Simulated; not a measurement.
# Cr6Pt2, PBE: a self-consistent calculation at fixed positions

Program: an electronic-structure code (development build), plane waves with its own PAW datasets. The cell is strained, with displaced atoms. It was generated, and needn't be a real material.

## Input

Lengths are in Å, energies in eV and positions fractional. Keys for the starting density, mixing and convergence are left out.

```yaml
crystal:
  lattice:
    - [4.727285, 0.057951, 0.018803]
    - [0.057951, 4.782651, 0.087228]
    - [0.018803, 0.087228, 4.590512]
  atoms:
    - { symbol: Cr, position: [0.244996, 0.00536, 0.476685] }
    - { symbol: Cr, position: [0.493254, 0.761256, 0.006781] }
    - { symbol: Cr, position: [0.767158, 0.013558, 0.53964] }
    - { symbol: Cr, position: [0.511502, 0.247651, 0.011905] }
    - { symbol: Cr, position: [0.981459, 0.492565, 0.717497] }
    - { symbol: Cr, position: [0.001626, 0.488153, 0.251697] }
    - { symbol: Pt, position: [0.998472, 0.016598, 0.005004] }
    - { symbol: Pt, position: [0.526555, 0.50932, 0.475187] }
kpoints:
  mp_grid: { grid: [4, 4, 4], shift: [0.5, 0.0, 0.0] }
magnetization:
  spin_polarized: false
scf:
  occupations: { method: fermi_dirac }
  lower_state_search: "off"
hamiltonian:
  pseudopotentials: { kind: paw }
  xc: pbe
basis:
  ecutwfc: 420
```

## Result

- Free energy: -45311.7958 eV per cell, -5663.9745 eV per atom (its zero depends on the PAW datasets)
- Energy extrapolated to zero smearing: -45311.6045 eV per cell
- Valence electrons: 120
- k-points at the start of the run: 32
- Spin: not polarised

Electrons near each atom are the smooth valence density's integral over a sphere (radii in Å: Cr 1.40, Pt 1.40). The spheres may overlap, only waves up to 11 Å⁻¹ are summed, and the values aren't ionic charges.

| Atom | Electrons |
|---|---|
| Cr 1 | 13.77 |
| Cr 2 | 13.75 |
| Cr 3 | 13.89 |
| Cr 4 | 13.80 |
| Cr 5 | 13.90 |
| Cr 6 | 13.94 |
| Pt 7 | 17.42 |
| Pt 8 | 17.42 |

Long-wave Fourier components of the smooth valence density, as the integral over the cell of the density times exp(-iG·r), in electrons:

| h k l | d, Å | Re | Im |
|---|---|---|---|
| 0 1 0 | 4.779 | 0.96 | -3.53 |
| 1 0 0 | 4.726 | 1.80 | 4.08 |
| 0 0 1 | 4.588 | -1.89 | -3.11 |
| 1 1 0 | 3.402 | 5.73 | -6.36 |
| 0 1 1 | 3.373 | 6.56 | 1.99 |
| 1 -1 0 | 3.321 | 2.34 | 0.20 |
| 1 0 1 | 3.304 | -5.07 | 1.05 |
| 1 0 -1 | 3.280 | 4.51 | -4.05 |
| 0 1 -1 | 3.250 | 7.01 | -3.22 |
| 1 1 1 | 2.775 | -1.88 | 0.74 |
| 1 -1 -1 | 2.717 | 1.98 | 4.01 |
| 1 1 -1 | 2.692 | 3.45 | 2.93 |
| 1 -1 1 | 2.664 | -2.98 | 0.83 |
| 0 2 0 | 2.389 | 32.1 | -1.79 |

This state isn't known to be the ground state. Spin polarisation was switched off, and a magnetic state may lie much lower.
